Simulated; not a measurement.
# Ti2S4Li2, r2SCAN +U: a self-consistent calculation at fixed positions

Program: an electronic-structure code (development build), plane waves with its own PAW datasets. The cell is a known structure type with other elements put in, at an estimated volume. It was generated, and needn't be a real material.

## Input

Lengths are in Å, energies in eV and positions fractional. Keys for the starting density, mixing and convergence are left out.

```yaml
crystal:
  lattice:
    - [1.70869041, 2.95953676, 0.0]
    - [-1.70869041, 2.95953676, 0.0]
    - [0.0, 0.0, 12.22689262]
  atoms:
    - { symbol: Ti, position: [0.0, 0.0, 0.0], spin: 1.0 }
    - { symbol: Ti, position: [0.0, 0.0, 0.5], spin: 1.0 }
    - { symbol: S, position: [0.33333, 0.33334, 0.119] }
    - { symbol: S, position: [0.33333, 0.33334, 0.619] }
    - { symbol: S, position: [0.66667, 0.66666, 0.381] }
    - { symbol: S, position: [0.66667, 0.66666, 0.881] }
    - { symbol: Li, position: [0.0, 0.0, 0.25] }
    - { symbol: Li, position: [0.0, 0.0, 0.75] }
kpoints:
  mp_grid: { grid: [6, 6, 2], shift: [0.0, 0.0, 0.0] }
magnetization:
  spin_polarized: true
scf:
  occupations: { method: fermi_dirac, width: 0.0595 }
hamiltonian:
  pseudopotentials: { kind: paw }
  xc: r2scan
  hubbard: { projectors: atomic, sites: [{ species: Ti, l: d, u_eff: 5.86 }] }
total_charge: -1
basis:
  ecutwfc: 500
```

## Result

- Free energy: -9035.0095 eV per cell, -1129.3762 eV per atom (its zero depends on the PAW datasets)
- Energy extrapolated to zero smearing: -9035.0035 eV per cell
- Valence electrons: 55
- k-points at the start of the run: 40 (the crystal's symmetry wasn't imposed)
- Spin: collinear
- Total spin moment of the cell: about 3.0 μB

Electrons near each atom are the smooth valence density's integral over a sphere (radii in Å: Ti 1.40, S 1.32, Li 1.40). The spheres may overlap, only waves up to 11 Å⁻¹ are summed, and the values aren't ionic charges. The spin moments are the program's own, from other spheres that don't overlap.

| Atom | Electrons | Spin moment, μB |
|---|---|---|
| Ti 1 | 11.20 | 1.24 |
| Ti 2 | 11.20 | 1.24 |
| S 3 | 5.67 | -0.05 |
| S 4 | 5.67 | -0.05 |
| S 5 | 5.67 | -0.05 |
| S 6 | 5.67 | -0.05 |
| Li 7 | 2.93 | 0.01 |
| Li 8 | 2.93 | 0.01 |

Long-wave Fourier components of the smooth valence density, as its integral over the cell times exp(-iG·r), in electrons:

| h k l | d, Å | Re | Im |
|---|---|---|---|
| 0 0 2 | 6.113 | 17.1 | 0.00 |
| 0 0 4 | 3.057 | 7.41 | 0.00 |
| 0 1 0 | 2.959 | 12.9 | 0.00 |
| 1 0 0 | 2.959 | 12.9 | 0.00 |
| 1 1 0 | 2.959 | 12.8 | 0.00 |
| 0 1 1 | 2.877 | -0.05 | 0.00 |
| 0 1 -1 | 2.877 | -0.04 | 0.00 |
| 1 0 1 | 2.877 | 0.05 | 0.00 |
| 1 0 -1 | 2.877 | 0.04 | 0.00 |
| 0 1 2 | 2.664 | 2.06 | 0.00 |
| 0 1 -2 | 2.664 | 16.9 | 0.00 |
| 1 0 2 | 2.664 | 2.06 | 0.00 |
| 1 0 -2 | 2.664 | 16.9 | 0.00 |
| 1 1 2 | 2.664 | 16.9 | 0.00 |

This state isn't known to be the ground state.
